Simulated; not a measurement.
# TiRb2Cl6, r2SCAN: a self-consistent calculation at fixed positions

Program: an electronic-structure code (development build), plane waves with its own PAW datasets. The cell is strained, with displaced atoms. It was generated, and needn't be a real material.

## Input

Lengths are in Å, energies in eV and positions fractional. Keys for the starting density, mixing and convergence are left out.

```yaml
crystal:
  lattice:
    - [0.005589, 5.022273, 5.003347]
    - [5.032242, -0.035965, 5.044901]
    - [5.002648, 5.034232, -0.00637]
  atoms:
    - { symbol: Ti, position: [0.991052, 0.989165, 0.012705] }
    - { symbol: Rb, position: [0.22561, 0.256431, 0.254196] }
    - { symbol: Rb, position: [0.758399, 0.749044, 0.757038] }
    - { symbol: Cl, position: [0.763891, 0.262063, 0.215267] }
    - { symbol: Cl, position: [0.233807, 0.782853, 0.234146] }
    - { symbol: Cl, position: [0.236339, 0.769986, 0.745101] }
    - { symbol: Cl, position: [0.742295, 0.255897, 0.786156] }
    - { symbol: Cl, position: [0.269542, 0.206757, 0.744214] }
    - { symbol: Cl, position: [0.786247, 0.741679, 0.256373] }
kpoints:
  mp_grid: { grid: [3, 3, 3], shift: [0.0, 0.0, 0.5] }
magnetization:
  spin_polarized: false
scf:
  occupations: { method: fermi_dirac, width: 0.1063 }
  lower_state_search: "off"
hamiltonian:
  pseudopotentials: { kind: paw }
  xc: r2scan
total_charge: -1
basis:
  ecutwfc: 500
```

## Result

- Free energy: -15575.6209 eV per cell, -1730.6245 eV per atom (its zero depends on the PAW datasets)
- Energy extrapolated to zero smearing: -15575.4860 eV per cell
- Valence electrons: 73
- k-points at the start of the run: 14
- Spin: not polarised

Electrons near each atom are the smooth valence density's integral over a sphere (radii in Å: Ti 1.40, Rb 1.40, Cl 1.28). The spheres may overlap, only waves up to 11 Å⁻¹ are summed, and the values aren't ionic charges.

| Atom | Electrons |
|---|---|
| Ti 1 | 11.03 |
| Rb 2 | 7.46 |
| Rb 3 | 7.46 |
| Cl 4 | 6.29 |
| Cl 5 | 6.30 |
| Cl 6 | 6.27 |
| Cl 7 | 6.28 |
| Cl 8 | 6.27 |
| Cl 9 | 6.31 |

Long-wave Fourier components of the smooth valence density, as its integral over the cell times exp(-iG·r), in electrons:

| h k l | d, Å | Re | Im |
|---|---|---|---|
| 0 1 0 | 5.849 | 12.3 | 0.68 |
| 0 0 1 | 5.803 | 12.7 | -0.71 |
| 1 1 1 | 5.793 | 12.8 | 0.23 |
| 1 0 0 | 5.785 | 13.4 | 0.48 |
| 1 0 1 | 5.046 | 7.84 | -1.13 |
| 1 1 0 | 5.027 | 7.86 | -0.73 |
| 0 1 1 | 5.014 | 7.42 | 0.02 |
| 0 1 -1 | 3.578 | 9.52 | -1.48 |
| 1 -1 0 | 3.565 | 9.11 | -4.88 |
| 1 2 1 | 3.563 | 9.65 | -1.81 |
| 1 1 2 | 3.549 | 9.68 | -0.62 |
| 2 1 1 | 3.545 | 9.64 | 3.39 |
| 1 0 -1 | 3.538 | 9.38 | 5.73 |
| 1 -1 1 | 3.054 | 6.71 | -0.95 |

This state isn't known to be the ground state.
